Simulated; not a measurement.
# TbTe, PBE: a self-consistent calculation at fixed positions

Program: an electronic-structure code (development build), plane waves with its own PAW datasets. The cell is a known structure type with other elements put in, then strained and with its atoms displaced. It was generated, and needn't be a real material.

## Input

Lengths are in Å, energies in eV and positions fractional. Keys for the starting density, mixing and convergence are left out.

```yaml
crystal:
  lattice:
    - [0.012667, 3.104717, 3.049263]
    - [3.285671, -0.133064, 3.194993]
    - [3.215562, 3.180338, -0.062954]
  atoms:
    - { symbol: Tb, position: [0.015234, 0.993506, 0.01342] }
    - { symbol: Te, position: [0.476277, 0.533886, 0.513446] }
kpoints:
  mp_grid: { grid: [5, 5, 5], shift: [0.5, 0.0, 0.5] }
magnetization:
  spin_polarized: false
scf:
  occupations: { method: fermi_dirac }
  lower_state_search: "off"
hamiltonian:
  pseudopotentials: { kind: paw }
  xc: pbe
basis:
  ecutwfc: 420
```

## Result

- Free energy: -16921.8522 eV per cell, -8460.9261 eV per atom (its zero depends on the PAW datasets)
- Energy extrapolated to zero smearing: -16921.4170 eV per cell
- Valence electrons: 35
- k-points at the start of the run: 63
- Spin: not polarised

Electrons near each atom are the smooth valence density's integral over a sphere (radii in Å: Tb 1.40, Te 1.40). The spheres may overlap, only waves up to 11 Å⁻¹ are summed, and the values aren't ionic charges.

| Atom | Electrons |
|---|---|
| Tb 1 | 16.83 |
| Te 2 | 14.24 |

Long-wave Fourier components of the smooth valence density, as its integral over the cell times exp(-iG·r), in electrons:

| h k l | d, Å | Re | Im |
|---|---|---|---|
| 0 1 0 | 3.832 | 2.53 | 2.98 |
| 0 0 1 | 3.723 | 2.28 | -0.19 |
| 1 1 1 | 3.623 | 2.29 | -0.22 |
| 1 0 0 | 3.603 | 2.36 | -2.90 |
| 0 1 1 | 3.243 | 21.9 | -3.48 |
| 1 0 1 | 3.204 | 22.0 | -1.55 |
| 1 1 0 | 3.148 | 21.8 | -1.29 |
| 0 1 -1 | 2.322 | 16.4 | 0.24 |
| 1 -1 0 | 2.298 | 15.8 | 1.26 |
| 1 2 1 | 2.288 | 15.7 | -3.40 |
| 1 1 2 | 2.260 | 15.6 | -3.62 |
| 1 0 -1 | 2.231 | 15.6 | 1.48 |
| 2 1 1 | 2.175 | 15.1 | -2.02 |
| 0 2 1 | 1.983 | 2.65 | 2.84 |

This state isn't known to be the ground state.
